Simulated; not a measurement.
# Hg8Na4, PBE: a self-consistent calculation at fixed positions

Program: an electronic-structure code (development build), plane waves with its own PAW datasets. The cell is strained, with displaced atoms. It was generated, and needn't be a real material.

## Input

Lengths are in Å, energies in eV and positions fractional. Keys for the starting density, mixing and convergence are left out.

```yaml
crystal:
  lattice:
    - [7.637073, 4.568931, 0.018755]
    - [-2.458826, 4.418477, 0.01021]
    - [0.005489, 0.018314, 6.19266]
  atoms:
    - { symbol: Hg, position: [0.171051, 0.477252, 0.199031] }
    - { symbol: Hg, position: [0.17226, 0.506565, 0.770443] }
    - { symbol: Hg, position: [0.666948, 0.028899, 0.227708] }
    - { symbol: Hg, position: [0.618265, 0.002106, 0.749035] }
    - { symbol: Hg, position: [0.339165, 0.027412, 0.27098] }
    - { symbol: Hg, position: [0.339212, 0.992488, 0.777944] }
    - { symbol: Hg, position: [0.848054, 0.443698, 0.285753] }
    - { symbol: Hg, position: [0.849891, 0.480087, 0.736084] }
    - { symbol: Na, position: [0.007241, 0.997174, 0.001916] }
    - { symbol: Na, position: [0.034737, 0.001864, 0.479151] }
    - { symbol: Na, position: [0.52202, 0.48241, 0.05355] }
    - { symbol: Na, position: [0.490264, 0.498539, 0.497296] }
kpoints:
  mp_grid: { grid: [2, 4, 3], shift: [0.0, 0.0, 0.5] }
magnetization:
  spin_polarized: false
scf:
  occupations: { method: fermi_dirac }
  lower_state_search: "off"
hamiltonian:
  pseudopotentials: { kind: paw }
  xc: pbe
basis:
  ecutwfc: 420
```

## Result

- Free energy: -116454.0891 eV per cell, -9704.5074 eV per atom (its zero depends on the PAW datasets)
- Energy extrapolated to zero smearing: -116454.0133 eV per cell
- Valence electrons: 196
- k-points at the start of the run: 14
- Spin: not polarised

Electrons near each atom are the smooth valence density's integral over a sphere (radii in Å: Hg 1.40, Na 1.40). The spheres may overlap, only waves up to 11 Å⁻¹ are summed, and the values aren't ionic charges.

| Atom | Electrons |
|---|---|
| Hg 1 | 18.68 |
| Hg 2 | 18.66 |
| Hg 3 | 18.63 |
| Hg 4 | 18.67 |
| Hg 5 | 18.64 |
| Hg 6 | 18.72 |
| Hg 7 | 18.64 |
| Hg 8 | 18.57 |
| Na 9 | 8.30 |
| Na 10 | 8.30 |
| Na 11 | 8.34 |
| Na 12 | 8.30 |

Long-wave Fourier components of the smooth valence density, as its integral over the cell times exp(-iG·r), in electrons:

| h k l | d, Å | Re | Im |
|---|---|---|---|
| 1 0 0 | 8.895 | -3.65 | -7.01 |
| 0 0 1 | 6.193 | 5.09 | -2.83 |
| 1 0 1 | 5.092 | 3.34 | -8.39 |
| 1 0 -1 | 5.072 | -3.81 | -4.75 |
| 0 1 0 | 5.054 | 0.86 | -15.8 |
| 1 1 0 | 4.455 | -33.6 | -3.59 |
| 2 0 0 | 4.447 | -19.3 | -2.37 |
| 1 -1 0 | 4.336 | -44.5 | -0.51 |
| 0 1 1 | 3.923 | -10.9 | 0.41 |
| 0 1 -1 | 3.908 | 12.8 | 0.26 |
| 1 1 1 | 3.626 | -0.62 | 3.34 |
| 2 0 1 | 3.620 | -2.15 | -6.17 |
| 1 1 -1 | 3.607 | -4.87 | 19.0 |
| 2 0 -1 | 3.605 | -4.27 | -15.6 |

This state isn't known to be the ground state.
